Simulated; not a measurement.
# Tl10Zr2, r2SCAN: a self-consistent calculation at fixed positions

Program: an electronic-structure code (development build), plane waves with its own PAW datasets. The cell is a known structure type with other elements put in, then strained and with its atoms displaced. It was generated, and needn't be a real material.

## Input

Lengths are in Å, energies in eV and positions fractional. Keys for the starting density, mixing and convergence are left out.

```yaml
crystal:
  lattice:
    - [6.427851, -0.018292, -0.003035]
    - [-3.229767, 5.569631, -0.000447]
    - [-0.005012, -0.003747, 10.600797]
  atoms:
    - { symbol: Tl, position: [0.373253, 0.691048, 0.597092] }
    - { symbol: Tl, position: [0.604915, 0.303396, 0.175233] }
    - { symbol: Tl, position: [0.120532, 0.821784, 0.957161] }
    - { symbol: Tl, position: [0.338301, 0.148854, 0.439644] }
    - { symbol: Tl, position: [0.248359, 0.353082, 0.96003] }
    - { symbol: Tl, position: [0.755318, 0.164987, 0.441548] }
    - { symbol: Tl, position: [0.610395, 0.822378, 0.002387] }
    - { symbol: Tl, position: [0.824759, 0.617147, 0.43838] }
    - { symbol: Tl, position: [0.951021, 0.966062, 0.229087] }
    - { symbol: Tl, position: [0.005378, 0.959715, 0.722293] }
    - { symbol: Zr, position: [0.337827, 0.575937, 0.24016] }
    - { symbol: Zr, position: [0.683912, 0.343179, 0.743115] }
kpoints:
  mp_grid: { grid: [3, 3, 2], shift: [0.5, 0.0, 0.0] }
magnetization:
  spin_polarized: false
scf:
  occupations: { method: fermi_dirac }
  lower_state_search: "off"
hamiltonian:
  pseudopotentials: { kind: paw }
  xc: r2scan
basis:
  ecutwfc: 500
```

## Result

- Free energy: -122969.2233 eV per cell, -10247.4353 eV per atom (its zero depends on the PAW datasets)
- Energy extrapolated to zero smearing: -122969.0396 eV per cell
- Valence electrons: 154
- k-points at the start of the run: 10
- Spin: not polarised

Electrons near each atom are the smooth valence density's integral over a sphere (radii in Å: Tl 1.40, Zr 1.40). The spheres may overlap, only waves up to 11 Å⁻¹ are summed, and the values aren't ionic charges.

| Atom | Electrons |
|---|---|
| Tl 1 | 11.19 |
| Tl 2 | 11.28 |
| Tl 3 | 11.29 |
| Tl 4 | 11.39 |
| Tl 5 | 11.31 |
| Tl 6 | 11.42 |
| Tl 7 | 11.35 |
| Tl 8 | 11.36 |
| Tl 9 | 11.31 |
| Tl 10 | 11.25 |
| Zr 11 | 9.74 |
| Zr 12 | 9.63 |

Long-wave Fourier components of the smooth valence density, as its integral over the cell times exp(-iG·r), in electrons:

| h k l | d, Å | Re | Im |
|---|---|---|---|
| 0 0 1 | 10.601 | -3.03 | -11.4 |
| 1 -1 0 | 5.579 | 14.2 | -8.55 |
| 0 1 0 | 5.560 | 6.52 | 1.33 |
| 1 0 0 | 5.551 | -4.51 | 2.29 |
| 0 0 2 | 5.300 | 10.6 | 5.01 |
| 1 -1 -1 | 4.938 | 8.81 | 12.4 |
| 1 -1 1 | 4.936 | 13.1 | 5.23 |
| 0 1 -1 | 4.926 | 6.87 | 5.70 |
| 0 1 1 | 4.923 | -6.60 | 9.82 |
| 1 0 -1 | 4.920 | -4.44 | -18.1 |
| 1 0 1 | 4.915 | 7.05 | -4.59 |
| 1 -1 -2 | 3.844 | -18.8 | 3.88 |
| 1 -1 2 | 3.842 | 2.57 | 7.16 |
| 0 1 -2 | 3.838 | -7.28 | 5.78 |

This state isn't known to be the ground state.
